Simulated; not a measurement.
# Na2O4, a composed functional: a self-consistent calculation at fixed positions

Program: an electronic-structure code (development build), plane waves with its own PAW datasets. The cell matches entry 4124631 of the Crystallography Open Database, at 1.010 times its volume per atom.

## Input

Lengths are in Å, energies in eV and positions fractional. Keys for the starting density, mixing and convergence are left out.

```yaml
crystal:
  lattice:
    - [4.2739483, 0.0, 0.0]
    - [0.0, 5.55813933, 0.0]
    - [0.0, 0.0, 3.45126341]
  atoms:
    - { symbol: Na, position: [0.0, 0.0, 0.0] }
    - { symbol: Na, position: [0.5, 0.5, 0.5] }
    - { symbol: O, position: [0.12, 0.43, 0.0] }
    - { symbol: O, position: [0.88, 0.57, 0.0] }
    - { symbol: O, position: [0.62, 0.07, 0.5] }
    - { symbol: O, position: [0.38, 0.93, 0.5] }
kpoints:
  mp_grid: { grid: [4, 3, 5], shift: [0.0, 0.0, 0.5] }
magnetization:
  spin_polarized: false
scf:
  occupations: { method: fermi_dirac }
  lower_state_search: "off"
hamiltonian:
  pseudopotentials: { kind: paw }
  xc: { exchange: { rpbe: 0.8, b88: 0.2 }, correlation: vwn5 }
basis:
  ecutwfc: 420
```

## Result

- Free energy: -5304.5927 eV per cell, -884.0988 eV per atom (its zero depends on the PAW datasets)
- Energy extrapolated to zero smearing: -5304.4346 eV per cell
- Valence electrons: 42
- k-points at the start of the run: 18
- Spin: not polarised

Electrons near each atom are the smooth valence density's integral over a sphere (radii in Å: Na 1.40, O 0.95). The spheres may overlap, only waves up to 11 Å⁻¹ are summed, and the values aren't ionic charges.

| Atom | Electrons |
|---|---|
| Na 1 | 8.34 |
| Na 2 | 8.34 |
| O 3 | 5.89 |
| O 4 | 5.89 |
| O 5 | 5.89 |
| O 6 | 5.89 |

Long-wave Fourier components of the smooth valence density, as its integral over the cell times exp(-iG·r), in electrons:

| h k l | d, Å | Re | Im |
|---|---|---|---|
| 1 1 0 | 3.388 | 1.84 | 0.00 |
| 1 -1 0 | 3.388 | 1.84 | 0.00 |
| 0 1 1 | 2.932 | -2.26 | 0.00 |
| 0 1 -1 | 2.932 | -2.26 | 0.00 |
| 0 2 0 | 2.779 | 23.3 | 0.00 |
| 1 0 1 | 2.685 | 24.4 | 0.00 |
| 1 0 -1 | 2.685 | 24.4 | 0.00 |
| 1 1 1 | 2.418 | -4.36 | 0.00 |
| 1 1 -1 | 2.418 | -4.36 | 0.00 |
| 1 -1 1 | 2.418 | 4.36 | 0.00 |
| 1 -1 -1 | 2.418 | 4.36 | 0.00 |
| 1 2 0 | 2.330 | 7.77 | 0.00 |
| 1 -2 0 | 2.330 | -7.77 | 0.00 |
| 2 0 0 | 2.137 | 11.5 | 0.00 |

This state isn't known to be the ground state.
